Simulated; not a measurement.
# Ta2Te4, a composed functional: a self-consistent calculation at fixed positions

Program: an electronic-structure code (development build), plane waves with its own PAW datasets. The cell is a known structure type with other elements put in, at an estimated volume. It was generated, and needn't be a real material.

## Input

Lengths are in Å, energies in eV and positions fractional. Keys for the starting density, mixing and convergence are left out.

```yaml
crystal:
  lattice:
    - [3.711226, 0.0, 0.0]
    - [-1.855613, 3.214016, 0.0]
    - [0.0, 0.0, 13.520851]
  atoms:
    - { symbol: Ta, position: [0.0, 0.0, 0.25] }
    - { symbol: Ta, position: [0.0, 0.0, 0.75] }
    - { symbol: Te, position: [0.3333, 0.6667, 0.384] }
    - { symbol: Te, position: [0.6666, 0.3333, 0.884] }
    - { symbol: Te, position: [0.3333, 0.6667, 0.116] }
    - { symbol: Te, position: [0.6667, 0.3334, 0.616] }
kpoints:
  mp_grid: { grid: [3, 3, 1], shift: [0, 0, 0] }
magnetization:
  spin_polarized: false
scf:
  occupations: { method: cold, width: 0.0146 }
hamiltonian:
  pseudopotentials: { kind: paw }
  xc:
    exchange: pbe
    correlation: pbe
    exx: { coeff: 0.287, omega: 0.331 }
basis:
  ecutwfc: 420
```

## Result

The hybrid ran on the mesh above. Its free energy and density were then corrected to a 6×6×2 mesh, by adding the change that a PBE run showed between the two meshes.

- Free energy: -47808.1651 eV per cell, -7968.0275 eV per atom (its zero depends on the PAW datasets)
- Valence electrons: 90
- k-points at the start of the run: 4
- Spin: not polarised

Electrons near each atom are the smooth valence density's integral over a sphere (radii in Å: Ta 1.40, Te 1.40). The spheres may overlap, only waves up to 11 Å⁻¹ are summed, and the values aren't ionic charges.

| Atom | Electrons |
|---|---|
| Ta 1 | 11.04 |
| Ta 2 | 11.04 |
| Te 3 | 14.21 |
| Te 4 | 14.21 |
| Te 5 | 14.21 |
| Te 6 | 14.21 |

Long-wave Fourier components of the smooth valence density, as the integral over the cell of the density times exp(-iG·r), in electrons:

| h k l | d, Å | Re | Im |
|---|---|---|---|
| 0 0 2 | 6.760 | -15.8 | 0.00 |
| 0 0 4 | 3.380 | -25.7 | 0.00 |
| 0 1 0 | 3.214 | -5.86 | 0.00 |
| 1 0 0 | 3.214 | -5.86 | 0.00 |
| 1 -1 0 | 3.214 | -5.88 | -0.01 |
| 0 1 1 | 3.127 | 22.5 | -0.01 |
| 0 1 -1 | 3.127 | -22.5 | 0.00 |
| 1 0 1 | 3.127 | -22.5 | -0.01 |
| 1 0 -1 | 3.127 | 22.5 | 0.00 |
| 1 -1 1 | 3.127 | 22.5 | 0.01 |
| 1 -1 -1 | 3.127 | -22.5 | -0.01 |
| 0 1 2 | 2.903 | -14.4 | 0.01 |
| 0 1 -2 | 2.903 | -14.5 | 0.00 |
| 1 0 2 | 2.903 | -14.4 | -0.01 |

This state isn't known to be the ground state.
